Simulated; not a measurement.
# NiH2, r2SCAN: a self-consistent calculation at fixed positions

Program: an electronic-structure code (development build), plane waves with its own PAW datasets. The cell is a known structure type with other elements put in, then strained and with its atoms displaced. It was generated, and needn't be a real material.

## Input

Lengths are in Å, energies in eV and positions fractional. Keys for the starting density, mixing and convergence are left out.

```yaml
crystal:
  lattice:
    - [-0.018519, 2.05436, 2.084963]
    - [2.121717, -0.078749, 2.145193]
    - [2.107096, 2.099969, -0.064127]
  atoms:
    - { symbol: Ni, position: [0.957072, 0.977947, 0.00609] }
    - { symbol: H, position: [0.251691, 0.273392, 0.270465] }
    - { symbol: H, position: [0.75169, 0.769567, 0.763391] }
kpoints:
  mp_grid: { grid: [7, 7, 7], shift: [0.5, 0.0, 0.5] }
magnetization:
  spin_polarized: false
scf:
  occupations: { method: fermi_dirac, width: 0.0197 }
  lower_state_search: "off"
hamiltonian:
  pseudopotentials: { kind: paw }
  xc: r2scan
basis:
  ecutwfc: 500
```

## Result

- Free energy: -5876.7284 eV per cell, -1958.9095 eV per atom (its zero depends on the PAW datasets)
- Energy extrapolated to zero smearing: -5876.7284 eV per cell
- Valence electrons: 20
- k-points at the start of the run: 172
- Spin: not polarised

Electrons near each atom are the smooth valence density's integral over a sphere (radii in Å: Ni 1.38, H 0.66). The spheres may overlap, only waves up to 11 Å⁻¹ are summed, and the values aren't ionic charges.

| Atom | Electrons |
|---|---|
| Ni 1 | 17.75 |
| H 2 | 0.66 |
| H 3 | 0.68 |

Long-wave Fourier components of the smooth valence density, as its integral over the cell times exp(-iG·r), in electrons:

| h k l | d, Å | Re | Im |
|---|---|---|---|
| 0 1 0 | 2.517 | 12.2 | 1.74 |
| 0 0 1 | 2.494 | 12.3 | -0.46 |
| 1 0 0 | 2.424 | 11.6 | 3.25 |
| 1 1 1 | 2.396 | 11.2 | 4.38 |
| 1 1 0 | 2.144 | 9.27 | 4.60 |
| 0 1 1 | 2.123 | 10.1 | 1.36 |
| 1 0 1 | 2.114 | 9.79 | 2.67 |
| 0 1 -1 | 1.551 | 8.60 | 1.42 |
| 1 0 -1 | 1.511 | 8.07 | 2.45 |
| 1 -1 0 | 1.510 | 8.37 | 1.10 |
| 1 2 1 | 1.507 | 7.39 | 3.66 |
| 1 1 2 | 1.486 | 7.82 | 2.35 |
| 2 1 1 | 1.463 | 6.58 | 4.43 |
| 1 2 0 | 1.312 | 5.61 | 3.41 |

This state isn't known to be the ground state.
